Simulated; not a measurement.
# Nd2Mn2P2O2, r2SCAN: a self-consistent calculation at fixed positions

Program: an electronic-structure code (development build), plane waves with its own PAW datasets. The cell is a known structure type with other elements put in, at an estimated volume. It was generated, and needn't be a real material.

## Input

Lengths are in Å, energies in eV and positions fractional. Keys for the starting density, mixing and convergence are left out.

```yaml
crystal:
  lattice:
    - [3.91578806, 0.0, 0.0]
    - [0.0, 3.91578806, 0.0]
    - [0.0, 0.0, 8.49847786]
  atoms:
    - { symbol: Nd, position: [0.25, 0.25, 0.66362] }
    - { symbol: Nd, position: [0.75, 0.75, 0.33638] }
    - { symbol: Mn, position: [0.75, 0.25, 0.0] }
    - { symbol: Mn, position: [0.25, 0.75, 0.0] }
    - { symbol: P, position: [0.25, 0.25, 0.1784] }
    - { symbol: P, position: [0.75, 0.75, 0.8216] }
    - { symbol: O, position: [0.75, 0.25, 0.5] }
    - { symbol: O, position: [0.25, 0.75, 0.5] }
kpoints:
  mp_grid: { grid: [5, 5, 2], shift: [0.0, 0.0, 0.5] }
magnetization:
  spin_polarized: false
scf:
  occupations: { method: fermi_dirac }
  lower_state_search: standard
hamiltonian:
  pseudopotentials: { kind: paw }
  xc: r2scan
basis:
  ecutwfc: 500
```

## Result

- Free energy: -25156.5457 eV per cell, -3144.5682 eV per atom (its zero depends on the PAW datasets)
- Energy extrapolated to zero smearing: -25156.1448 eV per cell
- Valence electrons: 80
- k-points at the start of the run: 25 (the crystal's symmetry wasn't imposed)
- Spin: not polarised

Electrons near each atom are the smooth valence density's integral over a sphere (radii in Å: Nd 1.40, Mn 1.40, P 1.39, O 0.95). The spheres may overlap, only waves up to 11 Å⁻¹ are summed, and the values aren't ionic charges.

| Atom | Electrons |
|---|---|
| Nd 1 | 11.47 |
| Nd 2 | 11.47 |
| Mn 3 | 14.53 |
| Mn 4 | 14.53 |
| P 5 | 4.65 |
| P 6 | 4.65 |
| O 7 | 5.66 |
| O 8 | 5.66 |

Long-wave Fourier components of the smooth valence density, as its integral over the cell times exp(-iG·r), in electrons:

| h k l | d, Å | Re | Im |
|---|---|---|---|
| 0 0 1 | 8.498 | 7.75 | 0.00 |
| 0 0 2 | 4.249 | 22.9 | 0.00 |
| 0 1 1 | 3.556 | 9.08 | 0.00 |
| 0 1 -1 | 3.556 | -9.08 | 0.00 |
| 1 0 1 | 3.556 | 9.08 | 0.00 |
| 1 0 -1 | 3.556 | -9.08 | 0.00 |
| 0 1 2 | 2.880 | -13.4 | 0.00 |
| 0 1 -2 | 2.880 | 13.4 | 0.00 |
| 1 0 2 | 2.880 | -13.4 | 0.00 |
| 1 0 -2 | 2.880 | 13.4 | 0.00 |
| 0 0 3 | 2.833 | 20.2 | 0.00 |
| 1 1 0 | 2.769 | 13.7 | 0.00 |
| 1 -1 0 | 2.769 | -13.7 | 0.00 |
| 1 1 1 | 2.633 | 15.2 | 0.00 |

This state isn't known to be the ground state.
